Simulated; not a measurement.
# Rb2Zn8P6, PBE: a self-consistent calculation at fixed positions

Program: an electronic-structure code (development build), plane waves with its own PAW datasets. The cell is strained, with displaced atoms. It was generated, and needn't be a real material.

## Input

Lengths are in Å, energies in eV and positions fractional. Keys for the starting density, mixing and convergence are left out.

```yaml
crystal:
  lattice:
    - [7.985351, -0.002041, 0.122555]
    - [-0.001021, 3.998984, 0.003685]
    - [4.144673, 0.008121, 10.133278]
  atoms:
    - { symbol: Rb, position: [0.249527, 0.00021, 0.509166] }
    - { symbol: Rb, position: [0.747076, 0.000533, 0.500654] }
    - { symbol: Zn, position: [0.422803, 0.508784, 0.165281] }
    - { symbol: Zn, position: [0.916647, 0.507755, 0.159292] }
    - { symbol: Zn, position: [0.171229, 0.01862, 0.153647] }
    - { symbol: Zn, position: [0.663041, 0.002861, 0.159497] }
    - { symbol: Zn, position: [0.075621, 0.483443, 0.845034] }
    - { symbol: Zn, position: [0.583762, 0.492262, 0.838889] }
    - { symbol: Zn, position: [0.332309, 0.99727, 0.838915] }
    - { symbol: Zn, position: [0.830432, 0.991867, 0.843988] }
    - { symbol: P, position: [0.104502, 0.507249, 0.288347] }
    - { symbol: P, position: [0.613, 0.503828, 0.280977] }
    - { symbol: P, position: [0.396322, 0.506138, 0.706699] }
    - { symbol: P, position: [0.893444, 0.489541, 0.713099] }
    - { symbol: P, position: [0.000688, 0.995106, 0.003058] }
    - { symbol: P, position: [0.497466, 0.023363, 0.006536] }
kpoints:
  mp_grid: { grid: [3, 5, 2], shift: [0.0, 0.5, 0.5] }
magnetization:
  spin_polarized: false
scf:
  occupations: { method: fermi_dirac }
  lower_state_search: "off"
hamiltonian:
  pseudopotentials: { kind: paw }
  xc: pbe
basis:
  ecutwfc: 420
```

## Result

- Free energy: -37625.7516 eV per cell, -2351.6095 eV per atom (its zero depends on the PAW datasets)
- Energy extrapolated to zero smearing: -37625.7484 eV per cell
- Valence electrons: 144
- k-points at the start of the run: 15
- Spin: not polarised

Electrons near each atom are the smooth valence density's integral over a sphere (radii in Å: Rb 1.40, Zn 1.40, P 1.39). The spheres may overlap, only waves up to 11 Å⁻¹ are summed, and the values aren't ionic charges.

| Atom | Electrons |
|---|---|
| Rb 1 | 7.44 |
| Rb 2 | 7.42 |
| Zn 3 | 11.45 |
| Zn 4 | 11.46 |
| Zn 5 | 11.40 |
| Zn 6 | 11.47 |
| Zn 7 | 11.37 |
| Zn 8 | 11.37 |
| Zn 9 | 11.34 |
| Zn 10 | 11.37 |
| P 11 | 4.60 |
| P 12 | 4.73 |
| P 13 | 4.59 |
| P 14 | 4.63 |
| P 15 | 4.73 |
| P 16 | 4.70 |

Long-wave Fourier components of the smooth valence density, as its integral over the cell times exp(-iG·r), in electrons:

| h k l | d, Å | Re | Im |
|---|---|---|---|
| 0 0 1 | 10.069 | 38.4 | -0.02 |
| 1 0 1 | 7.499 | 0.99 | 1.07 |
| 1 0 0 | 7.345 | -0.55 | 0.80 |
| 1 0 2 | 5.216 | 0.62 | 0.64 |
| 1 0 -1 | 5.062 | 0.46 | -0.29 |
| 0 0 2 | 5.034 | -26.8 | -1.39 |
| 0 1 0 | 3.999 | 5.04 | -1.34 |
| 2 0 1 | 3.991 | 5.04 | -1.12 |
| 2 0 2 | 3.750 | -4.45 | -0.67 |
| 0 1 1 | 3.719 | -1.53 | -0.27 |
| 0 1 -1 | 3.714 | -2.90 | -1.65 |
| 2 0 0 | 3.672 | -1.94 | -0.32 |
| 1 0 3 | 3.640 | 1.03 | -1.00 |
| 1 0 -2 | 3.553 | 2.78 | -1.66 |

This state isn't known to be the ground state.
